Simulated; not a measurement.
# Ir2Mn2, PBE: a self-consistent calculation at fixed positions

Program: an electronic-structure code (development build), plane waves with its own PAW datasets. The cell is a known structure type with other elements put in, at an estimated volume. It was generated, and needn't be a real material.

## Input

Lengths are in Å, energies in eV and positions fractional. Keys for the starting density, mixing and convergence are left out.

```yaml
crystal:
  lattice:
    - [2.820178, 0.0, 0.0]
    - [0.0, 2.820178, 0.0]
    - [0.0, 0.0, 5.640356]
  atoms:
    - { symbol: Ir, position: [0.5, 0.5, 0.25] }
    - { symbol: Mn, position: [0.0, 0.0, 0.0], spin: 3.39, spin_axis: [0.0, 0.0, 1.0] }
    - { symbol: Ir, position: [0.5, 0.5, 0.75] }
    - { symbol: Mn, position: [0.0, 0.0, 0.5], spin: 3.39, spin_axis: [0.86312, 0.0, 0.505] }
kpoints:
  mp_grid: { grid: [6, 6, 3], shift: [0.0, 0.0, 0.0] }
magnetization:
  noncollinear: true
  spin_orbit: false
scf:
  occupations: { method: gaussian, width: 0.2228 }
hamiltonian:
  pseudopotentials: { kind: paw }
  xc: pbe
basis:
  ecutwfc: 420
```

## Result

The moments were held by a constraint that the input above leaves out: spin_locking {"lock_directions": true}.

- Free energy: -31666.4538 eV per cell, -7916.6134 eV per atom (its zero depends on the PAW datasets)
- Energy extrapolated to zero smearing: -31666.3819 eV per cell
- Valence electrons: 64
- k-points at the start of the run: 20
- Spin: spinor wavefunctions
- Total spin moment of the cell: about (2.6, 0.0, 4.6) μB

Electrons near each atom are the smooth valence density's integral over a sphere (radii in Å: Ir 1.40, Mn 1.40). The spheres may overlap, only waves up to 11 Å⁻¹ are summed, and the values aren't ionic charges. The spin moments are the program's own, under a smooth weight round each atom that overlaps its neighbours', so an atom can show some of a neighbour's spin and they needn't add up to the total.

| Atom | Electrons | Spin moment (x, y, z), μB |
|---|---|---|
| Ir 1 | 16.66 | 0.22, 0.00, 0.38 |
| Mn 2 | 15.72 | 0.03, 0.00, 2.39 |
| Ir 3 | 16.66 | 0.22, 0.00, 0.38 |
| Mn 4 | 15.72 | 2.05, 0.00, 1.23 |

Long-wave Fourier components of the smooth valence density, as the integral over the cell of the density times exp(-iG·r), in electrons:

| h k l | d, Å | Re | Im |
|---|---|---|---|
| 0 0 2 | 2.820 | 1.44 | 0.00 |
| 0 1 0 | 2.820 | 1.43 | 0.00 |
| 1 0 0 | 2.820 | 1.43 | 0.00 |
| 0 1 2 | 1.994 | 26.1 | 0.00 |
| 0 1 -2 | 1.994 | 26.1 | 0.00 |
| 1 0 2 | 1.994 | 26.1 | 0.00 |
| 1 0 -2 | 1.994 | 26.1 | 0.00 |
| 1 1 0 | 1.994 | 26.1 | 0.00 |
| 1 -1 0 | 1.994 | 26.1 | 0.00 |
| 1 1 2 | 1.628 | 4.48 | 0.00 |
| 1 1 -2 | 1.628 | 4.48 | 0.00 |
| 1 -1 2 | 1.628 | 4.48 | 0.00 |
| 1 -1 -2 | 1.628 | 4.48 | 0.00 |
| 0 0 4 | 1.410 | 14.1 | 0.00 |
